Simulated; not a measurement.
# Na2Co2F6, PBE: a self-consistent calculation at fixed positions

Program: an electronic-structure code (development build), plane waves with its own PAW datasets. The cell is a known structure type with other elements put in, then strained and with its atoms displaced. It was generated, and needn't be a real material.

## Input

Lengths are in Å, energies in eV and positions fractional. Keys for the starting density, mixing and convergence are left out.

```yaml
crystal:
  lattice:
    - [3.125608, 0.016204, -0.035968]
    - [1.536445, -5.118207, -0.05399]
    - [0.085499, -0.052615, -7.533182]
  atoms:
    - { symbol: Na, position: [0.750515, 0.478193, 0.745994] }
    - { symbol: Na, position: [0.245153, 0.479906, 0.263035] }
    - { symbol: Co, position: [0.067156, 0.99691, 0.023242] }
    - { symbol: Co, position: [0.9703, 0.003719, 0.486183] }
    - { symbol: F, position: [0.058865, 0.836822, 0.739805] }
    - { symbol: F, position: [0.877428, 0.183264, 0.267922] }
    - { symbol: F, position: [0.612816, 0.75963, 0.030389] }
    - { symbol: F, position: [0.429749, 0.24642, 0.566777] }
    - { symbol: F, position: [0.32564, 0.271736, 0.933275] }
    - { symbol: F, position: [0.636321, 0.760276, 0.471588] }
kpoints:
  mp_grid: { grid: [6, 4, 3], shift: [0.0, 0.5, 0.0] }
magnetization:
  spin_polarized: false
scf:
  occupations: { method: fermi_dirac, width: 0.0446 }
  lower_state_search: "off"
hamiltonian:
  pseudopotentials: { kind: paw }
  xc: pbe
basis:
  ecutwfc: 420
```

## Result

- Free energy: -18076.2512 eV per cell, -1807.6251 eV per atom (its zero depends on the PAW datasets)
- Energy extrapolated to zero smearing: -18076.1939 eV per cell
- Valence electrons: 94
- k-points at the start of the run: 36
- Spin: not polarised

Electrons near each atom are the smooth valence density's integral over a sphere (radii in Å: Na 1.40, Co 1.39, F 0.96). The spheres may overlap, only waves up to 11 Å⁻¹ are summed, and the values aren't ionic charges.

| Atom | Electrons |
|---|---|
| Na 1 | 8.36 |
| Na 2 | 8.35 |
| Co 3 | 16.63 |
| Co 4 | 16.96 |
| F 5 | 6.66 |
| F 6 | 6.74 |
| F 7 | 6.71 |
| F 8 | 6.70 |
| F 9 | 6.68 |
| F 10 | 6.70 |

Long-wave Fourier components of the smooth valence density, as its integral over the cell times exp(-iG·r), in electrons:

| h k l | d, Å | Re | Im |
|---|---|---|---|
| 0 0 1 | 7.531 | -2.19 | -0.47 |
| 0 1 0 | 5.126 | 20.5 | -2.45 |
| 0 1 1 | 4.266 | -4.31 | -2.04 |
| 0 1 -1 | 4.210 | 2.87 | 4.07 |
| 0 0 2 | 3.766 | 19.6 | -0.31 |
| 0 1 2 | 3.055 | 34.8 | 2.08 |
| 0 1 -2 | 3.014 | 30.5 | 7.49 |
| 1 0 0 | 2.998 | 17.7 | -0.51 |
| 1 1 0 | 2.980 | 17.9 | -0.78 |
| 1 0 1 | 2.803 | -3.75 | -13.1 |
| 1 1 1 | 2.796 | -0.24 | -11.9 |
| 1 0 -1 | 2.768 | 3.70 | -6.61 |
| 1 1 -1 | 2.747 | -5.54 | -6.32 |
| 0 2 0 | 2.563 | 9.71 | 6.27 |

This state isn't known to be the ground state.
